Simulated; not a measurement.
# As2Cs2H4O8, LDA: a self-consistent calculation at fixed positions

Program: an electronic-structure code (development build), plane waves with its own PAW datasets. The cell is strained, with displaced atoms. It was generated, and needn't be a real material.

## Input

Lengths are in Å, energies in eV and positions fractional. Keys for the starting density, mixing and convergence are left out.

```yaml
crystal:
  lattice:
    - [0.028975, 5.52851, 3.837788]
    - [-0.030629, -5.584499, 3.916777]
    - [5.631681, 0.058905, -3.878493]
  atoms:
    - { symbol: As, position: [0.016936, 0.016062, 0.024136] }
    - { symbol: As, position: [0.737572, 0.251274, 0.497831] }
    - { symbol: Cs, position: [0.489518, 0.494824, 0.016948] }
    - { symbol: Cs, position: [0.236837, 0.737026, 0.476227] }
    - { symbol: H, position: [0.002943, 0.649292, 0.917188] }
    - { symbol: H, position: [0.724131, 0.10129, 0.101371] }
    - { symbol: H, position: [0.850526, 0.975912, 0.591419] }
    - { symbol: H, position: [0.394723, 0.264792, 0.428464] }
    - { symbol: O, position: [0.221864, 0.264329, 0.227816] }
    - { symbol: O, position: [0.042555, 0.971251, 0.767637] }
    - { symbol: O, position: [0.734475, 0.292287, 0.271129] }
    - { symbol: O, position: [0.039877, 0.460591, 0.74348] }
    - { symbol: O, position: [0.034608, 0.777997, 0.051427] }
    - { symbol: O, position: [0.738274, 0.952472, 0.936532] }
    - { symbol: O, position: [0.708113, 0.977556, 0.42782] }
    - { symbol: O, position: [0.529729, 0.261099, 0.567095] }
kpoints:
  mp_grid: { grid: [3, 3, 3], shift: [0.0, 0.5, 0.5] }
magnetization:
  spin_polarized: false
scf:
  occupations: { method: fermi_dirac }
  lower_state_search: "off"
hamiltonian:
  pseudopotentials: { kind: paw }
  xc: lda
basis:
  ecutwfc: 420
```

## Result

- Free energy: -25061.5528 eV per cell, -1566.3470 eV per atom (its zero depends on the PAW datasets)
- Energy extrapolated to zero smearing: -25061.5528 eV per cell
- Valence electrons: 100
- k-points at the start of the run: 14
- Spin: not polarised

Electrons near each atom are the smooth valence density's integral over a sphere (radii in Å: As 1.40, Cs 1.40, H 0.66, O 0.95). The spheres may overlap, only waves up to 11 Å⁻¹ are summed, and the values aren't ionic charges.

| Atom | Electrons |
|---|---|
| As 1 | 17.53 |
| As 2 | 16.89 |
| Cs 3 | 6.69 |
| Cs 4 | 6.69 |
| H 5 | 1.16 |
| H 6 | 0.60 |
| H 7 | 0.62 |
| H 8 | 0.78 |
| O 9 | 5.97 |
| O 10 | 5.69 |
| O 11 | 5.78 |
| O 12 | 5.62 |
| O 13 | 5.96 |
| O 14 | 5.84 |
| O 15 | 5.80 |
| O 16 | 5.92 |

Long-wave Fourier components of the smooth valence density, as its integral over the cell times exp(-iG·r), in electrons:

| h k l | d, Å | Re | Im |
|---|---|---|---|
| 0 0 1 | 5.631 | 0.65 | -3.26 |
| 0 1 -1 | 5.581 | 15.8 | 17.2 |
| 1 -1 0 | 5.556 | 0.04 | -1.39 |
| 0 1 0 | 5.550 | 16.2 | -17.4 |
| 1 0 0 | 5.523 | 16.0 | 13.5 |
| 1 0 -1 | 5.495 | 17.8 | -17.8 |
| 1 -1 1 | 3.976 | 34.5 | 0.12 |
| 1 -1 -1 | 3.933 | 34.1 | 1.52 |
| 1 1 -1 | 3.877 | 1.22 | -0.30 |
| 0 1 -2 | 3.247 | 18.0 | -1.24 |
| 1 0 1 | 3.235 | 18.8 | -5.25 |
| 1 -2 1 | 3.229 | 4.51 | 17.2 |
| 0 1 1 | 3.229 | 2.34 | 15.4 |
| 1 0 -2 | 3.219 | 3.88 | 16.5 |

This state isn't known to be the ground state.
